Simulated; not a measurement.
# CdCo2RuN, a composed functional: a self-consistent calculation at fixed positions

Program: an electronic-structure code (development build), plane waves with its own PAW datasets. The cell is a crystal's, with a point defect. It was generated, and needn't be a real material.

## Input

Lengths are in Å, energies in eV and positions fractional. Keys for the starting density, mixing and convergence are left out.

```yaml
crystal:
  lattice:
    - [3.831122, 0.024815, 0.002191]
    - [0.024815, 3.849662, -0.02651]
    - [0.002191, -0.02651, 3.954106]
  atoms:
    - { symbol: Cd, position: [0.049758, 0.981302, 0.991112] }
    - { symbol: Co, position: [0.078809, 0.496154, 0.507938] }
    - { symbol: Ru, position: [0.440464, 0.053128, 0.531676] }
    - { symbol: Co, position: [0.478537, 0.443297, 0.001498] }
    - { symbol: "N", position: [0.483964, 0.548305, 0.489663] }
kpoints:
  mp_grid: { grid: [5, 5, 5], shift: [0.0, 0.0, 0.5] }
magnetization:
  spin_polarized: false
scf:
  occupations: { method: fermi_dirac, width: 0.1336 }
  lower_state_search: "off"
hamiltonian:
  pseudopotentials: { kind: paw }
  xc: { exchange: rpw86, correlation: pbe }
basis:
  ecutwfc: 420
```

## Result

- Free energy: -24911.9184 eV per cell, -4982.3837 eV per atom (its zero depends on the PAW datasets)
- Energy extrapolated to zero smearing: -24911.7537 eV per cell
- Valence electrons: 75
- k-points at the start of the run: 63
- Spin: not polarised

Electrons near each atom are the smooth valence density's integral over a sphere (radii in Å: Cd 1.40, Co 1.39, Ru 1.40, N 1.02). The spheres may overlap, only waves up to 11 Å⁻¹ are summed, and the values aren't ionic charges.

| Atom | Electrons |
|---|---|
| Cd 1 | 19.25 |
| Co 2 | 18.17 |
| Ru 3 | 16.04 |
| Co 4 | 17.24 |
| N 5 | 5.50 |

Long-wave Fourier components of the smooth valence density, as its integral over the cell times exp(-iG·r), in electrons:

| h k l | d, Å | Re | Im |
|---|---|---|---|
| 0 0 1 | 3.954 | 0.25 | 3.54 |
| 0 1 0 | 3.849 | -4.43 | -6.13 |
| 1 0 0 | 3.831 | -1.44 | -18.0 |
| 0 1 -1 | 2.777 | 7.40 | -2.60 |
| 1 0 1 | 2.753 | 1.74 | 3.64 |
| 1 0 -1 | 2.750 | -0.52 | 3.86 |
| 0 1 1 | 2.740 | 8.43 | 1.55 |
| 1 1 0 | 2.733 | 6.34 | 7.77 |
| 1 -1 0 | 2.698 | 8.78 | -6.33 |
| 1 1 -1 | 2.257 | 33.5 | 0.42 |
| 1 -1 1 | 2.239 | 32.6 | -9.72 |
| 1 1 1 | 2.239 | 33.1 | -2.60 |
| 1 -1 -1 | 2.218 | 30.5 | -7.28 |
| 0 0 2 | 1.977 | 35.2 | -2.01 |

This state isn't known to be the ground state.
